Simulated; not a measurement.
# Sr2F12Pb2, r2SCAN: a self-consistent calculation at fixed positions

Program: an electronic-structure code (development build), plane waves with its own PAW datasets. The cell is strained, with displaced atoms. It was generated, and needn't be a real material.

## Input

Lengths are in Å, energies in eV and positions fractional. Keys for the starting density, mixing and convergence are left out.

```yaml
crystal:
  lattice:
    - [5.231092, -0.148407, 0.035997]
    - [-0.148407, 5.295451, 0.004471]
    - [0.061906, 0.007689, 8.958551]
  atoms:
    - { symbol: Sr, position: [0.992514, 0.008904, 0.979924] }
    - { symbol: Sr, position: [0.031211, 0.006552, 0.507793] }
    - { symbol: F, position: [0.212088, 0.213122, 0.256968] }
    - { symbol: F, position: [0.79085, 0.192349, 0.756741] }
    - { symbol: F, position: [0.8199, 0.8241, 0.247517] }
    - { symbol: F, position: [0.184748, 0.813462, 0.738067] }
    - { symbol: F, position: [0.798325, 0.816742, 0.742415] }
    - { symbol: F, position: [0.214119, 0.809624, 0.241992] }
    - { symbol: F, position: [0.17227, 0.195653, 0.752035] }
    - { symbol: F, position: [0.809887, 0.182859, 0.23776] }
    - { symbol: F, position: [0.024576, 0.472329, 0.493974] }
    - { symbol: F, position: [0.491236, 0.000503, 0.995238] }
    - { symbol: F, position: [0.517982, 0.481827, 0.004876] }
    - { symbol: F, position: [0.493057, 0.490278, 0.502901] }
    - { symbol: Pb, position: [0.509982, 0.489049, 0.246461] }
    - { symbol: Pb, position: [0.504662, 0.506943, 0.749166] }
kpoints:
  mp_grid: { grid: [4, 4, 2], shift: [0.5, 0.5, 0.0] }
magnetization:
  spin_polarized: false
scf:
  occupations: { method: fermi_dirac }
  lower_state_search: "off"
hamiltonian:
  pseudopotentials: { kind: paw }
  xc: r2scan
basis:
  ecutwfc: 500
```

## Result

- Free energy: -40671.5001 eV per cell, -2541.9688 eV per atom (its zero depends on the PAW datasets)
- Energy extrapolated to zero smearing: -40671.4028 eV per cell
- Valence electrons: 132
- k-points at the start of the run: 16
- Spin: not polarised

Electrons near each atom are the smooth valence density's integral over a sphere (radii in Å: Sr 1.40, F 0.96, Pb 1.40). The spheres may overlap, only waves up to 11 Å⁻¹ are summed, and the values aren't ionic charges.

| Atom | Electrons |
|---|---|
| Sr 1 | 7.96 |
| Sr 2 | 7.95 |
| F 3 | 6.70 |
| F 4 | 6.67 |
| F 5 | 6.63 |
| F 6 | 6.68 |
| F 7 | 6.70 |
| F 8 | 6.63 |
| F 9 | 6.69 |
| F 10 | 6.64 |
| F 11 | 6.66 |
| F 12 | 6.65 |
| F 13 | 6.70 |
| F 14 | 6.69 |
| Pb 15 | 11.76 |
| Pb 16 | 11.71 |

Long-wave Fourier components of the smooth valence density, as the integral over the cell of the density times exp(-iG·r), in electrons:

| h k l | d, Å | Re | Im |
|---|---|---|---|
| 0 0 1 | 8.958 | 0.37 | 1.41 |
| 0 1 0 | 5.289 | -0.71 | -3.96 |
| 1 0 0 | 5.224 | -2.76 | -1.03 |
| 0 1 1 | 4.559 | 11.9 | 1.69 |
| 0 1 -1 | 4.550 | 14.2 | -2.06 |
| 1 0 1 | 4.540 | -14.3 | 5.96 |
| 1 0 -1 | 4.486 | -12.0 | 2.25 |
| 0 0 2 | 4.479 | -32.1 | -1.40 |
| 1 -1 0 | 3.826 | 35.1 | 0.60 |
| 1 1 0 | 3.616 | 34.2 | -0.22 |
| 1 -1 1 | 3.530 | -2.01 | -0.47 |
| 1 -1 -1 | 3.508 | -0.31 | -2.55 |
| 1 0 2 | 3.424 | 0.11 | -1.19 |
| 0 1 2 | 3.422 | 0.93 | -0.90 |

This state isn't known to be the ground state.
